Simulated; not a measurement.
# GeC2H3, a composed functional: a self-consistent calculation at fixed positions

Program: an electronic-structure code (development build), plane waves with its own PAW datasets. The system is an isolated atom, molecule or cluster in a periodic box.

## Input

Lengths are in Å, energies in eV and positions fractional. Keys for the starting density, mixing and convergence are left out.

```yaml
crystal:
  lattice:
    - [9.936086, 0.0, 0.0]
    - [0.0, 11.647717, 0.0]
    - [0.0, 0.0, 11.916642]
  atoms:
    - { symbol: Ge, position: [0.556297444, 0.603884009, 0.557644112], spin: 1.0 }
    - { symbol: C, position: [0.550657433, 0.476362104, 0.45096112] }
    - { symbol: C, position: [0.540376456, 0.397445879, 0.382139844] }
    - { symbol: H, position: [0.591271063, 0.556804975, 0.671202748] }
    - { symbol: H, position: [0.408728937, 0.654437051, 0.568549238] }
    - { symbol: H, position: [0.534594527, 0.345562949, 0.328797252] }
kpoints:
  mp_grid: { grid: [1, 1, 1], shift: [0.0, 0.0, 0.0] }
magnetization:
  spin_polarized: true
scf:
  occupations: { method: gaussian, width: 0.0674 }
hamiltonian:
  pseudopotentials: { kind: paw }
  xc: { exchange: { slater: 0.61, rpw86: 0.39 }, correlation: pbe }
basis:
  ecutwfc: 420
```

## Result

- Free energy: -4765.3376 eV per cell, -794.2229 eV per atom (its zero depends on the PAW datasets)
- Energy extrapolated to zero smearing: -4765.3376 eV per cell
- Valence electrons: 25
- k-points at the start of the run: 1
- Spin: collinear
- Total spin moment of the cell: about 1.0 μB

Electrons near each atom are the smooth valence density's integral over a sphere (radii in Å: Ge 1.40, C 1.06, H 0.66). The spheres may overlap, only waves up to 11 Å⁻¹ are summed, and the values aren't ionic charges. The spin moments are the program's own, from other spheres that don't overlap.

| Atom | Electrons | Spin moment, μB |
|---|---|---|
| Ge 1 | 13.28 | 0.04 |
| C 2 | 4.24 | 0.00 |
| C 3 | 4.60 | 0.01 |
| H 4 | 0.68 | 0.03 |
| H 5 | 0.63 | 0.04 |
| H 6 | 1.15 | 0.00 |

Long-wave Fourier components of the smooth valence density, as its integral over the cell times exp(-iG·r), in electrons:

| h k l | d, Å | Re | Im |
|---|---|---|---|
| 0 0 1 | 11.917 | -21.1 | 1.41 |
| 0 1 0 | 11.648 | -19.7 | 5.65 |
| 1 0 0 | 9.936 | -22.4 | 6.98 |
| 0 1 1 | 8.330 | 11.0 | -6.76 |
| 0 1 -1 | 8.330 | 22.4 | -4.66 |
| 1 0 1 | 7.631 | 18.2 | -6.96 |
| 1 0 -1 | 7.631 | 19.6 | -4.77 |
| 1 1 0 | 7.559 | 16.1 | -10.7 |
| 1 -1 0 | 7.559 | 19.3 | -0.82 |
| 1 1 1 | 6.383 | -7.71 | 9.23 |
| 1 1 -1 | 6.383 | -19.2 | 10.5 |
| 1 -1 1 | 6.383 | -21.1 | 2.07 |
| 1 -1 -1 | 6.383 | -12.0 | -2.47 |
| 0 0 2 | 5.958 | 12.2 | -3.39 |

This state isn't known to be the ground state.
